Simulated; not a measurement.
# Mg2Pd4Nd4, PBE: a self-consistent calculation at fixed positions

Program: an electronic-structure code (development build), plane waves with its own PAW datasets. The cell is a known structure type with other elements put in, at an estimated volume. It was generated, and needn't be a real material.

## Input

Lengths are in Å, energies in eV and positions fractional. Keys for the starting density, mixing and convergence are left out.

```yaml
crystal:
  lattice:
    - [7.75031116, 0.0, 0.0]
    - [0.0, 7.75031116, 0.0]
    - [0.0, 0.0, 3.86773601]
  atoms:
    - { symbol: Mg, position: [0.0, 0.0, 0.0], spin: 0.0 }
    - { symbol: Mg, position: [0.5, 0.5, 0.0], spin: 0.0 }
    - { symbol: Pd, position: [0.36806, 0.86806, 0.0], spin: 1.0 }
    - { symbol: Pd, position: [0.13194, 0.36806, 0.0], spin: 1.0 }
    - { symbol: Pd, position: [0.63194, 0.13194, 0.0], spin: 1.0 }
    - { symbol: Pd, position: [0.86806, 0.63194, 0.0], spin: 1.0 }
    - { symbol: Nd, position: [0.16867, 0.66867, 0.5], spin: 3.0 }
    - { symbol: Nd, position: [0.33133, 0.16867, 0.5], spin: 3.0 }
    - { symbol: Nd, position: [0.83133, 0.33133, 0.5], spin: 3.0 }
    - { symbol: Nd, position: [0.66867, 0.83133, 0.5], spin: 3.0 }
kpoints:
  mp_grid: { grid: [3, 3, 5], shift: [0.5, 0.5, 0.5] }
magnetization:
  spin_polarized: true
scf:
  occupations: { method: fermi_dirac }
hamiltonian:
  pseudopotentials: { kind: paw }
  xc: pbe
basis:
  ecutwfc: 420
```

## Result

- Free energy: -61069.5817 eV per cell, -6106.9582 eV per atom (its zero depends on the PAW datasets)
- Energy extrapolated to zero smearing: -61069.2984 eV per cell
- Valence electrons: 148
- k-points at the start of the run: 23 (the crystal's symmetry wasn't imposed)
- Spin: collinear
- Total spin moment of the cell: about 14.3 μB

Electrons near each atom are the smooth valence density's integral over a sphere (radii in Å: Mg 1.40, Pd 1.40, Nd 1.40). The spheres may overlap, only waves up to 11 Å⁻¹ are summed, and the values aren't ionic charges. The spin moments are the program's own, from other spheres that don't overlap.

| Atom | Electrons | Spin moment, μB |
|---|---|---|
| Mg 1 | 8.93 | 0.04 |
| Mg 2 | 8.93 | 0.04 |
| Pd 3 | 17.36 | -0.02 |
| Pd 4 | 17.36 | -0.02 |
| Pd 5 | 17.36 | -0.02 |
| Pd 6 | 17.36 | -0.02 |
| Nd 7 | 11.60 | 3.27 |
| Nd 8 | 11.60 | 3.27 |
| Nd 9 | 11.60 | 3.27 |
| Nd 10 | 11.60 | 3.27 |

Long-wave Fourier components of the smooth valence density, as its integral over the cell times exp(-iG·r), in electrons:

| h k l | d, Å | Re | Im |
|---|---|---|---|
| 1 1 0 | 5.480 | -21.5 | 0.00 |
| 1 -1 0 | 5.480 | -21.5 | 0.00 |
| 0 2 0 | 3.875 | -7.02 | 0.00 |
| 2 0 0 | 3.875 | -7.02 | 0.00 |
| 0 0 1 | 3.868 | 36.7 | 0.00 |
| 1 2 0 | 3.466 | 15.0 | 0.00 |
| 1 -2 0 | 3.466 | -15.0 | 0.00 |
| 2 1 0 | 3.466 | -15.0 | 0.00 |
| 2 -1 0 | 3.466 | 15.0 | 0.00 |
| 1 1 1 | 3.160 | -0.93 | 0.00 |
| 1 1 -1 | 3.160 | -0.93 | 0.00 |
| 1 -1 1 | 3.160 | -0.93 | 0.00 |
| 1 -1 -1 | 3.160 | -0.93 | 0.00 |
| 2 2 0 | 2.740 | 20.3 | 0.00 |

This state isn't known to be the ground state. An open f shell has many self-consistent states, and a run often ends in a higher one.
